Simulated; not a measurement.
# Al16Li8Pd8, PBE: a self-consistent calculation at fixed positions

Program: an electronic-structure code (development build), plane waves with its own PAW datasets. The cell is disordered. It was generated, and needn't be a real material.

## Input

Lengths are in Å, energies in eV and positions fractional. Keys for the starting density, mixing and convergence are left out.

```yaml
crystal:
  lattice:
    - [8.985713, 1.335587, -1.161595]
    - [0.025695, 6.74867, -0.11024]
    - [-0.638987, -0.229622, 8.420852]
  atoms:
    - { symbol: Al, position: [0.789196, 0.486364, 0.638544] }
    - { symbol: Al, position: [0.057104, 0.356988, 0.66896] }
    - { symbol: Al, position: [0.557149, 0.854056, 0.578067] }
    - { symbol: Al, position: [0.315269, 0.92546, 0.343849] }
    - { symbol: Al, position: [0.98077, 0.2915, 0.921323] }
    - { symbol: Al, position: [0.946643, 0.626591, 0.035272] }
    - { symbol: Al, position: [0.486019, 0.16992, 0.389321] }
    - { symbol: Al, position: [0.292909, 0.44852, 0.172797] }
    - { symbol: Al, position: [0.674136, 0.38175, 0.367945] }
    - { symbol: Al, position: [0.286406, 0.256329, 0.545314] }
    - { symbol: Al, position: [0.66794, 0.832387, 0.039806] }
    - { symbol: Al, position: [0.137272, 0.190039, 0.187031] }
    - { symbol: Al, position: [0.04537, 0.409972, 0.388331] }
    - { symbol: Al, position: [0.8173, 0.035165, 0.919416] }
    - { symbol: Al, position: [0.713777, 0.028502, 0.292952] }
    - { symbol: Al, position: [0.095098, 0.890728, 0.035725] }
    - { symbol: Li, position: [0.164811, 0.629049, 0.8397] }
    - { symbol: Li, position: [0.672931, 0.167576, 0.651195] }
    - { symbol: Li, position: [0.845018, 0.682026, 0.286007] }
    - { symbol: Li, position: [0.485712, 0.062494, 0.811573] }
    - { symbol: Li, position: [0.260425, 0.264687, 0.907762] }
    - { symbol: Li, position: [0.440422, 0.439411, 0.761599] }
    - { symbol: Li, position: [0.085936, 0.007434, 0.762265] }
    - { symbol: Li, position: [0.119108, 0.708456, 0.290645] }
    - { symbol: Pd, position: [0.372827, 0.922196, 0.038216] }
    - { symbol: Pd, position: [0.863941, 0.874894, 0.562765] }
    - { symbol: Pd, position: [0.0748, 0.039594, 0.454761] }
    - { symbol: Pd, position: [0.850338, 0.267473, 0.170156] }
    - { symbol: Pd, position: [0.420703, 0.539499, 0.460701] }
    - { symbol: Pd, position: [0.315666, 0.801781, 0.66925] }
    - { symbol: Pd, position: [0.561497, 0.737893, 0.285084] }
    - { symbol: Pd, position: [0.709066, 0.480909, 0.910712] }
kpoints:
  mp_grid: { grid: [2, 3, 2], shift: [0.0, 0.5, 0.0] }
magnetization:
  spin_polarized: false
scf:
  occupations: { method: fermi_dirac }
  lower_state_search: "off"
hamiltonian:
  pseudopotentials: { kind: paw }
  xc: pbe
basis:
  ecutwfc: 420
```

## Result

- Free energy: -66019.9376 eV per cell, -2063.1231 eV per atom (its zero depends on the PAW datasets)
- Energy extrapolated to zero smearing: -66019.7532 eV per cell
- Valence electrons: 216
- k-points at the start of the run: 8
- Spin: not polarised

Electrons near each atom are the smooth valence density's integral over a sphere (radii in Å: Al 1.40, Li 1.40, Pd 1.40). The spheres may overlap, only waves up to 11 Å⁻¹ are summed, and the values aren't ionic charges.

| Atom | Electrons |
|---|---|
| Al 1 | 2.14 |
| Al 2 | 2.43 |
| Al 3 | 2.19 |
| Al 4 | 2.48 |
| Al 5 | 2.57 |
| Al 6 | 2.32 |
| Al 7 | 2.57 |
| Al 8 | 2.04 |
| Al 9 | 2.41 |
| Al 10 | 2.36 |
| Al 11 | 2.31 |
| Al 12 | 2.61 |
| Al 13 | 2.45 |
| Al 14 | 2.22 |
| Al 15 | 2.43 |
| Al 16 | 2.40 |
| Li 17 | 2.88 |
| Li 18 | 3.08 |
| Li 19 | 3.22 |
| Li 20 | 2.94 |
| Li 21 | 3.05 |
| Li 22 | 2.86 |
| Li 23 | 3.18 |
| Li 24 | 3.22 |
| Pd 25 | 17.26 |
| Pd 26 | 17.20 |
| Pd 27 | 17.40 |
| Pd 28 | 17.49 |
| Pd 29 | 17.48 |
| Pd 30 | 17.24 |
| Pd 31 | 17.51 |
| Pd 32 | 17.36 |

Long-wave Fourier components of the smooth valence density, as its integral over the cell times exp(-iG·r), in electrons:

| h k l | d, Å | Re | Im |
|---|---|---|---|
| 1 0 0 | 8.869 | -11.8 | 2.15 |
| 0 0 1 | 8.269 | -20.2 | -12.4 |
| 1 0 -1 | 6.762 | -17.7 | 12.6 |
| 0 1 0 | 6.671 | 13.1 | 25.9 |
| 1 1 0 | 5.749 | 37.5 | -50.6 |
| 1 0 1 | 5.521 | 4.94 | 15.3 |
| 0 1 -1 | 5.226 | -4.71 | -19.5 |
| 0 1 1 | 5.159 | -16.8 | -18.7 |
| 1 1 -1 | 5.068 | -5.22 | -32.4 |
| 1 -1 0 | 4.993 | 5.24 | 9.28 |
| 1 -1 -1 | 4.483 | -67.9 | -17.2 |
| 1 1 1 | 4.436 | -38.1 | -23.7 |
| 2 0 0 | 4.434 | -3.81 | 30.2 |
| 2 0 -1 | 4.282 | -19.6 | 20.6 |

This state isn't known to be the ground state.
